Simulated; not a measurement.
# PbVO3, a composed functional: a self-consistent calculation at fixed positions

Program: an electronic-structure code (development build), plane waves with its own PAW datasets. The cell is a known structure type with other elements put in, at an estimated volume. It was generated, and needn't be a real material.

## Input

Lengths are in Å, energies in eV and positions fractional. Keys for the starting density, mixing and convergence are left out.

```yaml
crystal:
  lattice:
    - [3.981498, 0.0, 0.0]
    - [0.0, 4.191523, 0.0]
    - [0.0, 0.0, 3.857077]
  atoms:
    - { symbol: Pb, position: [0.0, 0.0, 0.0] }
    - { symbol: V, position: [0.5, 0.5, 0.5], spin: 2.0 }
    - { symbol: O, position: [0.5, 0.5, 0.0] }
    - { symbol: O, position: [0.5, 0.0, 0.5] }
    - { symbol: O, position: [0.0, 0.5, 0.5] }
kpoints:
  mp_grid: { grid: [5, 4, 5], shift: [0, 0, 0] }
magnetization:
  spin_polarized: true
scf:
  occupations: { method: fermi_dirac, width: 0.1151 }
hamiltonian:
  pseudopotentials: { kind: paw }
  xc:
    exchange: pbe
    correlation: pbe
    exx: { coeff: 0.279, omega: 0.184 }
basis:
  ecutwfc: 420
```

## Result

- Free energy: -16524.4386 eV per cell, -3304.8877 eV per atom (its zero depends on the PAW datasets)
- Energy extrapolated to zero smearing: -16524.4381 eV per cell
- Valence electrons: 45
- k-points at the start of the run: 27
- Spin: collinear
- Total spin moment of the cell: about 1.0 μB

Electrons near each atom are the smooth valence density's integral over a sphere (radii in Å: Pb 1.40, V 1.40, O 0.95). The spheres may overlap, only waves up to 11 Å⁻¹ are summed, and the values aren't ionic charges. The spin moments are the program's own, from other spheres that don't overlap.

| Atom | Electrons | Spin moment, μB |
|---|---|---|
| Pb 1 | 11.70 | 0.00 |
| V 2 | 12.67 | 0.84 |
| O 3 | 5.72 | -0.05 |
| O 4 | 5.64 | 0.01 |
| O 5 | 5.69 | 0.00 |

Long-wave Fourier components of the smooth valence density, as the integral over the cell of the density times exp(-iG·r), in electrons:

| h k l | d, Å | Re | Im |
|---|---|---|---|
| 0 1 0 | 4.191 | -5.31 | 0.00 |
| 1 0 0 | 3.982 | -5.33 | 0.00 |
| 0 0 1 | 3.857 | -5.40 | 0.00 |
| 1 1 0 | 2.887 | 10.6 | 0.00 |
| 1 -1 0 | 2.887 | 10.6 | 0.00 |
| 0 1 1 | 2.838 | 10.4 | 0.00 |
| 0 1 -1 | 2.838 | 10.4 | 0.00 |
| 1 0 1 | 2.770 | 10.1 | 0.00 |
| 1 0 -1 | 2.770 | 10.2 | 0.00 |
| 1 1 1 | 2.311 | 9.83 | 0.00 |
| 1 1 -1 | 2.311 | 9.76 | 0.00 |
| 1 -1 1 | 2.311 | 9.83 | 0.00 |
| 1 -1 -1 | 2.311 | 9.76 | 0.00 |
| 0 2 0 | 2.096 | 20.2 | 0.00 |

This state isn't known to be the ground state. A hybrid can settle in a wrong state on a partly filled d or f shell, so these values are doubtful.
